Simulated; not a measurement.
# Se4Ag4V4, PBE: a self-consistent calculation at fixed positions

Program: an electronic-structure code (development build), plane waves with its own PAW datasets. The cell is a known structure type with other elements put in, at an estimated volume. It was generated, and needn't be a real material.

## Input

Lengths are in Å, energies in eV and positions fractional. Keys for the starting density, mixing and convergence are left out.

```yaml
crystal:
  lattice:
    - [6.880451, 0.0, 0.0]
    - [0.0, 4.268298, 0.0]
    - [0.0, 0.0, 7.99817]
  atoms:
    - { symbol: Se, position: [0.3179, 0.25, 0.1048] }
    - { symbol: Se, position: [0.1821, 0.75, 0.6048] }
    - { symbol: Se, position: [0.8179, 0.25, 0.3952] }
    - { symbol: Se, position: [0.6821, 0.75, 0.8952] }
    - { symbol: Ag, position: [0.6706, 0.25, 0.0822] }
    - { symbol: Ag, position: [0.8294, 0.75, 0.5822] }
    - { symbol: Ag, position: [0.1706, 0.25, 0.4178] }
    - { symbol: Ag, position: [0.3294, 0.75, 0.9178] }
    - { symbol: V, position: [0.5005, 0.25, 0.6772] }
    - { symbol: V, position: [0.9995, 0.75, 0.1772] }
    - { symbol: V, position: [0.0005, 0.25, 0.8228] }
    - { symbol: V, position: [0.4995, 0.75, 0.3228] }
kpoints:
  mp_grid: { grid: [3, 4, 3], shift: [0.0, 0.0, 0.0] }
magnetization:
  spin_polarized: false
scf:
  occupations: { method: fermi_dirac, width: 0.0824 }
  lower_state_search: "off"
hamiltonian:
  pseudopotentials: { kind: paw }
  xc: pbe
basis:
  ecutwfc: 420
```

## Result

- Free energy: -63878.8340 eV per cell, -5323.2362 eV per atom (its zero depends on the PAW datasets)
- Energy extrapolated to zero smearing: -63878.5501 eV per cell
- Valence electrons: 192
- k-points at the start of the run: 12
- Spin: not polarised

Electrons near each atom are the smooth valence density's integral over a sphere (radii in Å: Se 1.40, Ag 1.40, V 1.40). The spheres may overlap, only waves up to 11 Å⁻¹ are summed, and the values aren't ionic charges.

| Atom | Electrons |
|---|---|
| Se 1 | 15.09 |
| Se 2 | 15.09 |
| Se 3 | 15.09 |
| Se 4 | 15.09 |
| Ag 5 | 18.26 |
| Ag 6 | 18.26 |
| Ag 7 | 18.26 |
| Ag 8 | 18.26 |
| V 9 | 11.59 |
| V 10 | 11.59 |
| V 11 | 11.59 |
| V 12 | 11.59 |

Long-wave Fourier components of the smooth valence density, as its integral over the cell times exp(-iG·r), in electrons:

| h k l | d, Å | Re | Im |
|---|---|---|---|
| 1 0 1 | 5.216 | -26.0 | 0.00 |
| 1 0 -1 | 5.216 | -26.0 | 0.00 |
| 0 0 2 | 3.999 | 19.3 | 0.00 |
| 0 1 1 | 3.766 | -24.5 | 0.00 |
| 0 1 -1 | 3.766 | 24.5 | 0.00 |
| 1 0 2 | 3.458 | 0.35 | 0.00 |
| 1 0 -2 | 3.458 | -0.35 | 0.00 |
| 2 0 0 | 3.440 | -24.6 | 0.00 |
| 1 1 1 | 3.303 | 7.96 | 0.00 |
| 1 1 -1 | 3.303 | 7.96 | 0.00 |
| 1 -1 1 | 3.303 | -7.96 | 0.00 |
| 1 -1 -1 | 3.303 | -7.96 | 0.00 |
| 2 0 1 | 3.160 | -0.86 | 0.00 |
| 2 0 -1 | 3.160 | 0.86 | 0.00 |

This state isn't known to be the ground state.
